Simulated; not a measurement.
# Co3TbGa2, PBE: a self-consistent calculation at fixed positions

Program: an electronic-structure code (development build), plane waves with its own PAW datasets. The cell matches entry 1524349 of the Crystallography Open Database, at 1.002 times its volume per atom.

## Input

Lengths are in Å, energies in eV and positions fractional. Keys for the starting density, mixing and convergence are left out.

```yaml
crystal:
  lattice:
    - [4.409063, 7.636719, 0.0]
    - [-4.409063, 7.636719, 0.0]
    - [0.0, 0.0, 4.065363]
  symmetry: { detect: false, time_reversal: true }
  atoms:
    - { symbol: Co, position: [0.5, 0.5, 0.5], spin: 3.0 }
    - { symbol: Co, position: [0.5, 0.0, 0.5], spin: 3.0 }
    - { symbol: Co, position: [0.0, 0.5, 0.5], spin: 3.0 }
    - { symbol: Tb, position: [0.0, 0.0, 0.0], spin: 6.0 }
    - { symbol: Ga, position: [0.3333, 0.3334, 0.0] }
    - { symbol: Ga, position: [0.6666, 0.6667, 0.0] }
kpoints:
  mp_grid: { grid: [3, 3, 5], shift: [0.0, 0.0, 0.0] }
magnetization:
  spin_polarized: true
  magnetic_field: 24.08
scf:
  occupations: { method: fermi_dirac }
  lower_state_search: "off"
hamiltonian:
  pseudopotentials: { kind: paw }
  xc: pbe
basis:
  ecutwfc: 420
```

## Result

- Free energy: -32875.9732 eV per cell, -5479.3289 eV per atom (its zero depends on the PAW datasets)
- Energy extrapolated to zero smearing: -32875.7714 eV per cell
- Valence electrons: 96
- k-points at the start of the run: 23
- Spin: collinear
- Total spin moment of the cell: about 11.8 μB

Electrons near each atom are the smooth valence density's integral over a sphere (radii in Å: Co 1.39, Tb 1.40, Ga 1.40). The spheres may overlap, only waves up to 11 Å⁻¹ are summed, and the values aren't ionic charges. The spin moments are the program's own, from other spheres that don't overlap.

| Atom | Electrons | Spin moment, μB |
|---|---|---|
| Co 1 | 15.74 | 2.20 |
| Co 2 | 15.74 | 2.20 |
| Co 3 | 15.74 | 2.20 |
| Tb 4 | 16.56 | 5.38 |
| Ga 5 | 11.51 | -0.06 |
| Ga 6 | 11.51 | -0.06 |

Long-wave Fourier components of the smooth valence density, as its integral over the cell times exp(-iG·r), in electrons:

| h k l | d, Å | Re | Im |
|---|---|---|---|
| 1 0 0 | 7.637 | -11.2 | 0.00 |
| 0 1 0 | 7.637 | -11.2 | 0.00 |
| 1 1 0 | 7.637 | -11.2 | 0.00 |
| 1 -1 0 | 4.409 | 21.3 | 0.01 |
| 1 2 0 | 4.409 | 21.3 | -0.01 |
| 2 1 0 | 4.409 | 21.3 | 0.01 |
| 0 0 1 | 4.065 | -8.04 | 0.00 |
| 2 0 0 | 3.818 | 45.0 | -0.01 |
| 0 2 0 | 3.818 | 45.0 | 0.01 |
| 2 2 0 | 3.818 | 45.0 | 0.00 |
| 0 1 1 | 3.589 | 16.5 | 0.00 |
| 0 1 -1 | 3.589 | 16.5 | 0.00 |
| 1 0 1 | 3.589 | 16.5 | 0.00 |
| 1 0 -1 | 3.589 | 16.5 | 0.00 |

A later search on this cell and these settings reached a state 1.3 meV per atom lower, so the state above isn't the ground state. An open f shell has many self-consistent states, and a run often ends in a higher one.
